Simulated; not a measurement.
# PdF6Pt, a composed functional: a self-consistent calculation at fixed positions

Program: an electronic-structure code (development build), plane waves with its own PAW datasets. The cell is a known structure type with other elements put in, then strained and with its atoms displaced. It was generated, and needn't be a real material.

## Input

Lengths are in Å, energies in eV and positions fractional. Keys for the starting density, mixing and convergence are left out.

```yaml
crystal:
  lattice:
    - [5.098976, -0.006008, 0.032361]
    - [-2.55469, 4.499156, 0.011571]
    - [-2.52129, 1.531361, 4.691735]
  atoms:
    - { symbol: Pd, position: [0.508815, 0.505091, 0.504343] }
    - { symbol: F, position: [0.201636, 0.091458, 0.750901] }
    - { symbol: F, position: [0.882687, 0.366514, 0.75149] }
    - { symbol: F, position: [0.619955, 0.765701, 0.753526] }
    - { symbol: F, position: [0.755068, 0.874861, 0.253739] }
    - { symbol: F, position: [0.094766, 0.632402, 0.224456] }
    - { symbol: F, position: [0.380756, 0.246514, 0.238575] }
    - { symbol: Pt, position: [0.003782, 0.003117, 0.998013] }
kpoints:
  mp_grid: { grid: [4, 4, 4], shift: [0.5, 0.5, 0.5] }
magnetization:
  spin_polarized: false
scf:
  occupations: { method: fermi_dirac }
  lower_state_search: "off"
hamiltonian:
  pseudopotentials: { kind: paw }
  xc:
    exchange: { pbe: { weight: 1.0, kappa: 0.488, mu: 0.1407 } }
    correlation: lda
basis:
  ecutwfc: 420
```

## Result

- Free energy: -24286.5988 eV per cell, -3035.8248 eV per atom (its zero depends on the PAW datasets)
- Energy extrapolated to zero smearing: -24286.4843 eV per cell
- Valence electrons: 78
- k-points at the start of the run: 32
- Spin: not polarised

Electrons near each atom are the smooth valence density's integral over a sphere (radii in Å: Pd 1.40, F 0.96, Pt 1.40). The spheres may overlap, only waves up to 11 Å⁻¹ are summed, and the values aren't ionic charges.

| Atom | Electrons |
|---|---|
| Pd 1 | 17.21 |
| F 2 | 6.78 |
| F 3 | 6.74 |
| F 4 | 6.70 |
| F 5 | 6.74 |
| F 6 | 6.73 |
| F 7 | 6.69 |
| Pt 8 | 17.70 |

Long-wave Fourier components of the smooth valence density, as the integral over the cell of the density times exp(-iG·r), in electrons:

| h k l | d, Å | Re | Im |
|---|---|---|---|
| 0 0 1 | 4.698 | 1.00 | 0.65 |
| 0 1 0 | 4.268 | 1.36 | 1.15 |
| 1 0 0 | 4.248 | 2.08 | 1.46 |
| 1 -1 -1 | 4.229 | 2.05 | -0.53 |
| 0 1 1 | 3.812 | 29.5 | 0.60 |
| 1 -1 0 | 3.765 | 30.5 | -0.60 |
| 1 0 -1 | 3.722 | 29.7 | -2.83 |
| 1 0 1 | 2.781 | 17.7 | -0.77 |
| 0 1 -1 | 2.757 | 16.1 | -1.19 |
| 1 -1 -2 | 2.753 | 17.4 | -1.17 |
| 1 -2 -1 | 2.587 | 5.47 | 0.24 |
| 1 1 0 | 2.581 | 6.67 | -2.20 |
| 2 -1 -1 | 2.549 | 3.78 | -2.73 |
| 0 1 2 | 2.402 | -2.50 | 1.43 |

This state isn't known to be the ground state.
